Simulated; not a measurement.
# SCONH5, PBEsol: a self-consistent calculation at fixed positions

Program: an electronic-structure code (development build), plane waves with its own PAW datasets. The system is an isolated atom, molecule or cluster in a periodic box.

## Input

Lengths are in Å, energies in eV and positions fractional. Keys for the starting density, mixing and convergence are left out.

```yaml
crystal:
  lattice:
    - [14.975196, 0.0, 0.0]
    - [0.0, 12.490446, 0.0]
    - [0.0, 0.0, 12.409493]
  atoms:
    - { symbol: S, position: [0.524593727, 0.411450125, 0.540226825] }
    - { symbol: C, position: [0.601779042, 0.520400669, 0.535025814] }
    - { symbol: O, position: [0.457873394, 0.453181687, 0.43318383] }
    - { symbol: "N", position: [0.39924711, 0.520115428, 0.475388014] }
    - { symbol: H, position: [0.619950775, 0.533325583, 0.455423476] }
    - { symbol: H, position: [0.572798869, 0.588549875, 0.567206167] }
    - { symbol: H, position: [0.656819487, 0.501004788, 0.585865801] }
    - { symbol: H, position: [0.343180513, 0.477327828, 0.497951407] }
    - { symbol: H, position: [0.378717596, 0.570643975, 0.414134199] }
kpoints:
  mp_grid: { grid: [1, 1, 1], shift: [0.0, 0.0, 0.0] }
magnetization:
  spin_polarized: false
scf:
  occupations: { method: fermi_dirac }
  lower_state_search: "off"
hamiltonian:
  pseudopotentials: { kind: paw }
  xc: pbesol
basis:
  ecutwfc: 420
```

## Result

- Free energy: -2146.7394 eV per cell, -238.5266 eV per atom (its zero depends on the PAW datasets)
- Energy extrapolated to zero smearing: -2146.7394 eV per cell
- Valence electrons: 26
- k-points at the start of the run: 1
- Spin: not polarised

Electrons near each atom are the smooth valence density's integral over a sphere (radii in Å: S 1.32, C 1.06, O 0.95, N 1.02, H 0.66). The spheres may overlap, only waves up to 11 Å⁻¹ are summed, and the values aren't ionic charges.

| Atom | Electrons |
|---|---|
| S 1 | 5.74 |
| C 2 | 4.68 |
| O 3 | 5.94 |
| N 4 | 5.69 |
| H 5 | 0.93 |
| H 6 | 0.94 |
| H 7 | 0.89 |
| H 8 | 0.94 |
| H 9 | 0.93 |

Long-wave Fourier components of the smooth valence density, as its integral over the cell times exp(-iG·r), in electrons:

| h k l | d, Å | Re | Im |
|---|---|---|---|
| 1 0 0 | 14.975 | -22.0 | -0.79 |
| 0 1 0 | 12.490 | -23.7 | -2.71 |
| 0 0 1 | 12.409 | -23.9 | -0.74 |
| 1 1 0 | 9.592 | 19.9 | 3.79 |
| 1 -1 0 | 9.592 | 20.1 | -2.00 |
| 1 0 1 | 9.555 | 17.8 | 1.55 |
| 1 0 -1 | 9.555 | 22.7 | 0.02 |
| 0 1 1 | 8.803 | 21.8 | 3.32 |
| 0 1 -1 | 8.803 | 21.9 | 1.56 |
| 1 1 1 | 7.589 | -16.0 | -4.39 |
| 1 1 -1 | 7.589 | -20.6 | -2.59 |
| 1 -1 1 | 7.589 | -16.2 | 0.81 |
| 1 -1 -1 | 7.589 | -20.7 | 2.62 |
| 2 0 0 | 7.488 | 12.5 | 1.52 |

This state isn't known to be the ground state.
